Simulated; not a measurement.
# Yb2Fe2O3Se2, PBE +U: a self-consistent calculation at fixed positions

Program: an electronic-structure code (development build), plane waves with its own PAW datasets. The cell is a known structure type with other elements put in, at an estimated volume. It was generated, and needn't be a real material.

## Input

Lengths are in Å, energies in eV and positions fractional. Keys for the starting density, mixing and convergence are left out.

```yaml
crystal:
  lattice:
    - [0.0, 3.96377606, 0.0]
    - [3.96377606, 0.0, 0.0]
    - [1.98188803, 1.98188803, -8.97282138]
  atoms:
    - { symbol: Yb, position: [0.68311, 0.68311, 0.63378] }
    - { symbol: Yb, position: [0.31689, 0.31689, 0.36622] }
    - { symbol: Fe, position: [0.0, 0.5, 0.0] }
    - { symbol: Fe, position: [0.5, 0.0, 0.0] }
    - { symbol: O, position: [0.25, 0.75, 0.5] }
    - { symbol: O, position: [0.75, 0.25, 0.5] }
    - { symbol: O, position: [0.5, 0.5, 0.0] }
    - { symbol: Se, position: [0.09517, 0.09517, 0.80966] }
    - { symbol: Se, position: [0.90483, 0.90483, 0.19034] }
kpoints:
  mp_grid: { grid: [5, 5, 2], shift: [0.0, 0.0, 0.5] }
magnetization:
  spin_polarized: true
scf:
  occupations: { method: fermi_dirac }
hamiltonian:
  pseudopotentials: { kind: paw }
  xc: pbe
  hubbard:
    projectors: all-electron-ortho-atomic
    sites:
      - { species: Fe, l: d, u_eff: 3.77 }
      - { species: Yb, l: f, u_eff: 6.8 }
      - { species: O, l: p, u_eff: 3.81 }
basis:
  ecutwfc: 420
```

## Result

- Free energy: -49189.5516 eV per cell, -5465.5057 eV per atom (its zero depends on the PAW datasets)
- Energy extrapolated to zero smearing: -49189.5204 eV per cell
- Valence electrons: 130
- k-points at the start of the run: 25 (the crystal's symmetry wasn't imposed)
- Spin: collinear
- Total spin moment of the cell: about -1.9 μB

Electrons near each atom are the smooth valence density's integral over a sphere (radii in Å: Yb 1.40, Fe 1.40, O 0.95, Se 1.40). The spheres may overlap, only waves up to 11 Å⁻¹ are summed, and the values aren't ionic charges. The spin moments are the program's own, from other spheres that don't overlap.

| Atom | Electrons | Spin moment, μB |
|---|---|---|
| Yb 1 | 21.79 | -0.93 |
| Yb 2 | 21.79 | -0.93 |
| Fe 3 | 15.66 | -3.19 |
| Fe 4 | 15.66 | 3.18 |
| O 5 | 5.73 | -0.02 |
| O 6 | 5.73 | -0.02 |
| O 7 | 5.85 | 0.00 |
| Se 8 | 15.22 | 0.00 |
| Se 9 | 15.22 | 0.00 |

Long-wave Fourier components of the smooth valence density, as its integral over the cell times exp(-iG·r), in electrons:

| h k l | d, Å | Re | Im |
|---|---|---|---|
| 0 0 1 | 8.973 | 5.47 | 0.00 |
| 0 0 2 | 4.486 | 19.4 | 0.00 |
| 0 1 0 | 3.870 | 0.74 | 0.00 |
| 0 1 1 | 3.870 | 0.74 | 0.00 |
| 1 0 0 | 3.870 | 0.75 | 0.00 |
| 1 0 1 | 3.870 | 0.75 | 0.00 |
| 0 1 2 | 3.304 | 22.7 | 0.00 |
| 0 1 -1 | 3.304 | 22.7 | 0.00 |
| 1 0 2 | 3.304 | 22.7 | 0.00 |
| 1 0 -1 | 3.304 | 22.7 | 0.00 |
| 0 0 3 | 2.991 | 24.5 | 0.00 |
| 1 1 1 | 2.803 | 25.7 | 0.00 |
| 1 -1 0 | 2.803 | 25.7 | 0.00 |
| 1 1 0 | 2.675 | -21.3 | 0.00 |

This state isn't known to be the ground state.
